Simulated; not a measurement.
# Ru4K2Cd8, a composed functional: a self-consistent calculation at fixed positions

Program: an electronic-structure code (development build), plane waves with its own PAW datasets. The cell is a known structure type with other elements put in, at an estimated volume. It was generated, and needn't be a real material.

## Input

Lengths are in Å, energies in eV and positions fractional. Keys for the starting density, mixing and convergence are left out.

```yaml
crystal:
  lattice:
    - [8.216902, 0.0, 0.0]
    - [0.0, 8.216902, 0.0]
    - [0.0, 0.0, 4.379783]
  atoms:
    - { symbol: Ru, position: [0.27762, 0.27762, 0.0] }
    - { symbol: Ru, position: [0.22238, 0.77762, 0.5] }
    - { symbol: Ru, position: [0.72238, 0.72238, 0.0] }
    - { symbol: Ru, position: [0.77762, 0.22238, 0.5] }
    - { symbol: K, position: [0.0, 0.0, 0.0] }
    - { symbol: K, position: [0.5, 0.5, 0.5] }
    - { symbol: Cd, position: [0.84349, 0.4097, 0.0] }
    - { symbol: Cd, position: [0.0903, 0.34349, 0.5] }
    - { symbol: Cd, position: [0.15651, 0.5903, 0.0] }
    - { symbol: Cd, position: [0.9097, 0.65651, 0.5] }
    - { symbol: Cd, position: [0.34349, 0.0903, 0.5] }
    - { symbol: Cd, position: [0.5903, 0.15651, 0.0] }
    - { symbol: Cd, position: [0.65651, 0.9097, 0.5] }
    - { symbol: Cd, position: [0.4097, 0.84349, 0.0] }
kpoints:
  mp_grid: { grid: [3, 3, 4], shift: [0.0, 0.0, 0.5] }
magnetization:
  spin_polarized: false
scf:
  occupations: { method: gaussian, width: 0.0321 }
  lower_state_search: "off"
hamiltonian:
  pseudopotentials: { kind: paw }
  xc: { exchange: slater, correlation: lyp }
basis:
  ecutwfc: 420
```

## Result

- Free energy: -90253.0261 eV per cell, -6446.6447 eV per atom (its zero depends on the PAW datasets)
- Energy extrapolated to zero smearing: -90253.0209 eV per cell
- Valence electrons: 242
- k-points at the start of the run: 6
- Spin: not polarised

Electrons near each atom are the smooth valence density's integral over a sphere (radii in Å: Ru 1.40, K 1.40, Cd 1.40). The spheres may overlap, only waves up to 11 Å⁻¹ are summed, and the values aren't ionic charges.

| Atom | Electrons |
|---|---|
| Ru 1 | 14.98 |
| Ru 2 | 14.98 |
| Ru 3 | 14.98 |
| Ru 4 | 14.98 |
| K 5 | 7.90 |
| K 6 | 7.90 |
| Cd 7 | 18.89 |
| Cd 8 | 18.89 |
| Cd 9 | 18.89 |
| Cd 10 | 18.89 |
| Cd 11 | 18.89 |
| Cd 12 | 18.89 |
| Cd 13 | 18.89 |
| Cd 14 | 18.89 |

Long-wave Fourier components of the smooth valence density, as its integral over the cell times exp(-iG·r), in electrons:

| h k l | d, Å | Re | Im |
|---|---|---|---|
| 1 1 0 | 5.810 | -49.7 | 0.00 |
| 1 -1 0 | 5.810 | -49.7 | 0.00 |
| 0 2 0 | 4.109 | -30.5 | 0.00 |
| 2 0 0 | 4.109 | -30.5 | 0.00 |
| 0 1 1 | 3.865 | -13.7 | 0.00 |
| 0 1 -1 | 3.865 | -13.7 | 0.00 |
| 1 0 1 | 3.865 | -13.7 | 0.00 |
| 1 0 -1 | 3.865 | -13.7 | 0.00 |
| 1 2 0 | 3.675 | -0.54 | 0.00 |
| 1 -2 0 | 3.675 | 0.54 | 0.00 |
| 2 1 0 | 3.675 | -0.54 | 0.00 |
| 2 -1 0 | 3.675 | 0.54 | 0.00 |
| 1 1 1 | 3.497 | 10.3 | 0.00 |
| 1 1 -1 | 3.497 | 10.3 | 0.00 |

This state isn't known to be the ground state.
